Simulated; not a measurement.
# TaF3Tl4C4, r2SCAN: a self-consistent calculation at fixed positions

Program: an electronic-structure code (development build), plane waves with its own PAW datasets. The cell is a stack of two films. It was generated, and needn't be a real material.

## Input

Lengths are in Å, energies in eV and positions fractional. Keys for the starting density, mixing and convergence are left out.

```yaml
crystal:
  lattice:
    - [4.014925, -0.018649, 0.033904]
    - [0.018649, -3.995028, 0.022686]
    - [0.180115, -0.120518, 21.430205]
  atoms:
    - { symbol: Ta, position: [0.589848, 0.912518, 0.047782] }
    - { symbol: F, position: [0.096768, 0.923892, 0.044838] }
    - { symbol: F, position: [0.599758, 0.918411, 0.136641] }
    - { symbol: F, position: [0.589474, 0.429046, 0.044891] }
    - { symbol: Tl, position: [0.21795, 0.136265, 0.337613] }
    - { symbol: Tl, position: [0.218289, 0.136826, 0.532193] }
    - { symbol: Tl, position: [0.232526, 0.154834, 0.730309] }
    - { symbol: Tl, position: [0.232948, 0.148774, 0.922352] }
    - { symbol: C, position: [0.737924, 0.659009, 0.241045] }
    - { symbol: C, position: [0.713031, 0.637817, 0.433554] }
    - { symbol: C, position: [0.738613, 0.658675, 0.630228] }
    - { symbol: C, position: [0.729459, 0.628046, 0.828834] }
kpoints:
  mp_grid: { grid: [5, 5, 1], shift: [0.5, 0.0, 0.0] }
magnetization:
  spin_polarized: false
scf:
  occupations: { method: fermi_dirac }
  lower_state_search: "off"
hamiltonian:
  pseudopotentials: { kind: paw }
  xc: r2scan
basis:
  ecutwfc: 500
```

## Result

- Free energy: -59186.1895 eV per cell, -4932.1825 eV per atom (its zero depends on the PAW datasets)
- Energy extrapolated to zero smearing: -59185.9270 eV per cell
- Valence electrons: 102
- k-points at the start of the run: 13
- Spin: not polarised

Electrons near each atom are the smooth valence density's integral over a sphere (radii in Å: Ta 1.40, F 0.96, Tl 1.40, C 1.06). The spheres may overlap, only waves up to 11 Å⁻¹ are summed, and the values aren't ionic charges.

| Atom | Electrons |
|---|---|
| Ta 1 | 11.61 |
| F 2 | 6.82 |
| F 3 | 6.72 |
| F 4 | 6.82 |
| Tl 5 | 11.07 |
| Tl 6 | 11.08 |
| Tl 7 | 11.08 |
| Tl 8 | 11.15 |
| C 9 | 2.87 |
| C 10 | 2.92 |
| C 11 | 2.92 |
| C 12 | 2.92 |

Long-wave Fourier components of the smooth valence density, as its integral over the cell times exp(-iG·r), in electrons:

| h k l | d, Å | Re | Im |
|---|---|---|---|
| 0 0 1 | 21.427 | 16.4 | -1.74 |
| 0 0 2 | 10.713 | 17.6 | -5.88 |
| 0 0 3 | 7.142 | 14.7 | -13.7 |
| 0 0 4 | 5.357 | 7.38 | -18.7 |
| 0 0 5 | 4.285 | -14.7 | 4.41 |
| 1 0 0 | 4.014 | -8.25 | -15.7 |
| 0 1 0 | 3.995 | 27.3 | -11.2 |
| 1 0 1 | 3.958 | -1.11 | 15.8 |
| 0 1 1 | 3.935 | 16.7 | 5.19 |
| 1 0 -1 | 3.934 | -21.7 | 3.52 |
| 0 1 -1 | 3.919 | -2.05 | 11.4 |
| 1 0 2 | 3.780 | 8.85 | 9.42 |
| 0 1 2 | 3.757 | 18.8 | -3.46 |
| 1 0 -2 | 3.739 | -18.1 | -9.63 |

This state isn't known to be the ground state.
